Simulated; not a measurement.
# Al2Au2, PBE: a self-consistent calculation at fixed positions

Program: an electronic-structure code (development build), plane waves with its own PAW datasets. The cell is a known structure type with other elements put in, then strained and with its atoms displaced. It was generated, and needn't be a real material.

## Input

Lengths are in Å, energies in eV and positions fractional. Keys for the starting density, mixing and convergence are left out.

```yaml
crystal:
  lattice:
    - [4.287889, -0.002012, 0.005961]
    - [-0.002012, 4.263888, -0.011855]
    - [0.004865, -0.009675, 3.487518]
  atoms:
    - { symbol: Al, position: [0.967788, 0.45643, 0.547382] }
    - { symbol: Al, position: [0.464781, 0.005332, 0.49182] }
    - { symbol: Au, position: [0.039054, 0.998013, 0.066613] }
    - { symbol: Au, position: [0.504408, 0.572834, 0.91929] }
kpoints:
  mp_grid: { grid: [4, 4, 5], shift: [0.5, 0.0, 0.0] }
magnetization:
  spin_polarized: false
scf:
  occupations: { method: fermi_dirac }
  lower_state_search: "off"
hamiltonian:
  pseudopotentials: { kind: paw }
  xc: pbe
basis:
  ecutwfc: 420
```

## Result

- Free energy: -27374.1407 eV per cell, -6843.5352 eV per atom (its zero depends on the PAW datasets)
- Energy extrapolated to zero smearing: -27374.1265 eV per cell
- Valence electrons: 44
- k-points at the start of the run: 40
- Spin: not polarised

Electrons near each atom are the smooth valence density's integral over a sphere (radii in Å: Al 1.40, Au 1.40). The spheres may overlap, only waves up to 11 Å⁻¹ are summed, and the values aren't ionic charges.

| Atom | Electrons |
|---|---|
| Al 1 | 2.28 |
| Al 2 | 2.46 |
| Au 3 | 18.13 |
| Au 4 | 18.14 |

Long-wave Fourier components of the smooth valence density, as its integral over the cell times exp(-iG·r), in electrons:

| h k l | d, Å | Re | Im |
|---|---|---|---|
| 1 0 0 | 4.288 | -0.44 | -3.22 |
| 0 1 0 | 4.264 | 1.58 | 6.29 |
| 0 0 1 | 3.487 | 21.8 | 1.27 |
| 1 -1 0 | 3.025 | 21.1 | 1.82 |
| 1 1 0 | 3.022 | 20.9 | -8.67 |
| 1 0 1 | 2.709 | -1.09 | -11.4 |
| 0 1 -1 | 2.707 | 3.58 | 13.4 |
| 1 0 -1 | 2.702 | 1.41 | 7.20 |
| 0 1 1 | 2.692 | -0.88 | -4.81 |
| 1 -1 1 | 2.292 | 11.7 | 1.53 |
| 1 1 -1 | 2.286 | 13.0 | -5.61 |
| 1 1 1 | 2.282 | 15.3 | -5.01 |
| 1 -1 -1 | 2.278 | 16.9 | 0.69 |
| 2 0 0 | 2.144 | 14.5 | -4.20 |

This state isn't known to be the ground state.
